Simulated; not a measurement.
# RhTiO2, a composed functional: a self-consistent calculation at fixed positions

Program: an electronic-structure code (development build), plane waves with its own PAW datasets. The cell is a known structure type with other elements put in, at an estimated volume. It was generated, and needn't be a real material.

## Input

Lengths are in Å, energies in eV and positions fractional. Keys for the starting density, mixing and convergence are left out.

```yaml
crystal:
  lattice:
    - [3.107743, 0.0, 0.0]
    - [-1.553871, 2.691386, 0.0]
    - [0.0, -1.794254, 5.782595]
  atoms:
    - { symbol: Rh, position: [0.5, 0.0, 0.5], spin: 1.0 }
    - { symbol: Ti, position: [0.0, 0.0, 0.0], spin: 1.0 }
    - { symbol: O, position: [0.111, 0.222, 0.333], spin: 0.0 }
    - { symbol: O, position: [0.889, 0.778, 0.667], spin: 0.0 }
kpoints:
  mp_grid: { grid: [7, 7, 3], shift: [0, 0, 0] }
magnetization:
  spin_polarized: true
scf:
  occupations: { method: fermi_dirac }
hamiltonian:
  pseudopotentials: { kind: paw }
  xc: { exchange: pbesol, correlation: pbesol, exx: { coeff: 0.079 } }
basis:
  ecutwfc: 420
```

## Result

- Free energy: -9942.6109 eV per cell, -2485.6527 eV per atom (its zero depends on the PAW datasets)
- Energy extrapolated to zero smearing: -9942.5779 eV per cell
- Valence electrons: 41
- k-points at the start of the run: 44
- Spin: collinear
- Total spin moment of the cell: about -0.1 μB

Electrons near each atom are the smooth valence density's integral over a sphere (radii in Å: Rh 1.40, Ti 1.40, O 0.95). The spheres may overlap, only waves up to 11 Å⁻¹ are summed, and the values aren't ionic charges. The spin moments are the program's own, from other spheres that don't overlap.

| Atom | Electrons | Spin moment, μB |
|---|---|---|
| Rh 1 | 16.75 | 0.00 |
| Ti 2 | 11.19 | -0.07 |
| O 3 | 5.76 | 0.00 |
| O 4 | 5.76 | 0.00 |

Long-wave Fourier components of the smooth valence density, as its integral over the cell times exp(-iG·r), in electrons:

| h k l | d, Å | Re | Im |
|---|---|---|---|
| 0 0 1 | 5.783 | -10.0 | 0.00 |
| 0 0 2 | 2.891 | 13.0 | 0.00 |
| 0 1 -1 | 2.660 | 3.13 | 0.00 |
| 1 0 0 | 2.660 | 3.13 | 0.00 |
| 1 -1 0 | 2.660 | 3.13 | 0.00 |
| 0 1 0 | 2.571 | 16.9 | 0.00 |
| 1 0 -1 | 2.571 | 16.9 | 0.00 |
| 1 -1 1 | 2.571 | 16.9 | 0.00 |
| 0 1 -2 | 2.287 | 7.10 | 0.00 |
| 1 0 1 | 2.287 | 7.10 | 0.00 |
| 1 -1 -1 | 2.287 | 7.10 | 0.00 |
| 0 1 1 | 2.127 | -8.24 | 0.00 |
| 1 -1 2 | 2.127 | -8.24 | 0.00 |
| 1 0 -2 | 2.127 | -8.24 | 0.00 |

This state isn't known to be the ground state.
